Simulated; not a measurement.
# Cl6Dy2, PBE: a self-consistent calculation at fixed positions

Program: an electronic-structure code (development build), plane waves with its own PAW datasets. The cell is strained, with displaced atoms. It was generated, and needn't be a real material.

## Input

Lengths are in Å, energies in eV and positions fractional. Keys for the starting density, mixing and convergence are left out.

```yaml
crystal:
  lattice:
    - [3.800173, 0.000849, 0.000361]
    - [1.898772, -5.875922, 0.000589]
    - [-0.000805, 0.000588, -8.472053]
  atoms:
    - { symbol: Cl, position: [0.586505, 0.855516, 0.741809] }
    - { symbol: Cl, position: [0.407331, 0.113099, 0.265982] }
    - { symbol: Cl, position: [0.208942, 0.717085, 0.449676] }
    - { symbol: Cl, position: [0.807887, 0.288347, 0.968708] }
    - { symbol: Cl, position: [0.8103, 0.289484, 0.568157] }
    - { symbol: Cl, position: [0.092327, 0.747053, 0.058963] }
    - { symbol: Dy, position: [0.24248, 0.495635, 0.749329] }
    - { symbol: Dy, position: [0.707868, 0.502017, 0.262514] }
kpoints:
  mp_grid: { grid: [5, 3, 2], shift: [0.0, 0.0, 0.5] }
magnetization:
  spin_polarized: false
scf:
  occupations: { method: fermi_dirac }
  lower_state_search: "off"
hamiltonian:
  pseudopotentials: { kind: paw }
  xc: pbe
basis:
  ecutwfc: 420
```

## Result

- Free energy: -27695.5370 eV per cell, -3461.9421 eV per atom (its zero depends on the PAW datasets)
- Energy extrapolated to zero smearing: -27694.6967 eV per cell
- Valence electrons: 82
- k-points at the start of the run: 15
- Spin: not polarised

Electrons near each atom are the smooth valence density's integral over a sphere (radii in Å: Cl 1.28, Dy 1.40). The spheres may overlap, only waves up to 11 Å⁻¹ are summed, and the values aren't ionic charges.

| Atom | Electrons |
|---|---|
| Cl 1 | 6.17 |
| Cl 2 | 6.14 |
| Cl 3 | 6.26 |
| Cl 4 | 6.20 |
| Cl 5 | 6.25 |
| Cl 6 | 6.17 |
| Dy 7 | 17.71 |
| Dy 8 | 17.72 |

Long-wave Fourier components of the smooth valence density, as the integral over the cell of the density times exp(-iG·r), in electrons:

| h k l | d, Å | Re | Im |
|---|---|---|---|
| 0 0 1 | 8.472 | -2.12 | -0.33 |
| 0 1 0 | 5.876 | -30.2 | 0.79 |
| 0 1 -1 | 4.829 | 2.07 | 1.01 |
| 0 1 1 | 4.828 | 1.23 | -1.48 |
| 0 0 2 | 4.236 | -24.5 | 0.45 |
| 1 0 0 | 3.616 | -2.56 | 0.93 |
| 1 1 0 | 3.615 | 7.43 | 0.00 |
| 0 1 -2 | 3.437 | 19.5 | 1.27 |
| 0 1 2 | 3.436 | 19.0 | -2.13 |
| 1 0 -1 | 3.326 | -14.7 | -2.35 |
| 1 0 1 | 3.326 | 20.7 | 4.49 |
| 1 1 -1 | 3.325 | 20.3 | 6.36 |
| 1 1 1 | 3.325 | -22.0 | -1.70 |
| 0 2 0 | 2.938 | 12.1 | 1.95 |

This state isn't known to be the ground state. Spin polarisation was switched off, and a magnetic state may lie much lower.
